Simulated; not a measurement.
# CaF8B2, PBE: a self-consistent calculation at fixed positions

Program: an electronic-structure code (development build), plane waves with its own PAW datasets. The cell is a crystal's, with a point defect. It was generated, and needn't be a real material.

## Input

Lengths are in Å, energies in eV and positions fractional. Keys for the starting density, mixing and convergence are left out.

```yaml
crystal:
  lattice:
    - [0.150987, 4.964647, -0.05343]
    - [5.972489, -2.293902, -0.055811]
    - [1.772141, 0.100504, -4.271523]
  atoms:
    - { symbol: Ca, position: [0.988321, 0.009723, 0.021272] }
    - { symbol: F, position: [0.628834, 0.213893, 0.067699] }
    - { symbol: F, position: [0.405454, 0.793133, 0.914312] }
    - { symbol: F, position: [0.764374, 0.526237, 0.147935] }
    - { symbol: F, position: [0.207337, 0.444666, 0.843209] }
    - { symbol: F, position: [0.396693, 0.225914, 0.477038] }
    - { symbol: F, position: [0.145819, 0.76112, 0.541308] }
    - { symbol: F, position: [0.606259, 0.765206, 0.530644] }
    - { symbol: F, position: [0.849011, 0.223342, 0.478722] }
    - { symbol: B, position: [0.692167, 0.315075, 0.283262] }
    - { symbol: B, position: [0.36697, 0.702469, 0.719226] }
kpoints:
  mp_grid: { grid: [4, 3, 4], shift: [0.5, 0.0, 0.0] }
magnetization:
  spin_polarized: false
scf:
  occupations: { method: fermi_dirac }
  lower_state_search: "off"
hamiltonian:
  pseudopotentials: { kind: paw }
  xc: pbe
basis:
  ecutwfc: 420
```

## Result

- Free energy: -8605.1763 eV per cell, -782.2888 eV per atom (its zero depends on the PAW datasets)
- Energy extrapolated to zero smearing: -8605.1763 eV per cell
- Valence electrons: 72
- k-points at the start of the run: 24
- Spin: not polarised

Electrons near each atom are the smooth valence density's integral over a sphere (radii in Å: Ca 1.40, F 0.96, B 1.15). The spheres may overlap, only waves up to 11 Å⁻¹ are summed, and the values aren't ionic charges.

| Atom | Electrons |
|---|---|
| Ca 1 | 8.14 |
| F 2 | 6.88 |
| F 3 | 6.98 |
| F 4 | 7.03 |
| F 5 | 6.83 |
| F 6 | 6.81 |
| F 7 | 6.82 |
| F 8 | 6.93 |
| F 9 | 6.90 |
| B 10 | 7.70 |
| B 11 | 7.26 |

Long-wave Fourier components of the smooth valence density, as its integral over the cell times exp(-iG·r), in electrons:

| h k l | d, Å | Re | Im |
|---|---|---|---|
| 0 1 0 | 5.550 | -0.02 | -1.64 |
| 1 0 0 | 4.610 | -4.61 | 2.22 |
| 1 -1 0 | 4.446 | -7.19 | 2.10 |
| 0 1 1 | 4.286 | -10.8 | -1.83 |
| 0 0 1 | 4.246 | -0.30 | 0.99 |
| 1 0 1 | 3.454 | 17.6 | 0.67 |
| 1 -1 -1 | 3.310 | 15.2 | 2.08 |
| 1 1 0 | 3.036 | 9.64 | -1.37 |
| 1 1 1 | 2.992 | 2.31 | -3.65 |
| 0 2 1 | 2.907 | 16.8 | -0.85 |
| 1 -2 0 | 2.898 | 9.19 | 1.05 |
| 1 -1 1 | 2.877 | -12.7 | -0.08 |
| 1 0 -1 | 2.872 | -12.5 | 2.19 |
| 0 1 -1 | 2.870 | 7.57 | -0.70 |

This state isn't known to be the ground state.
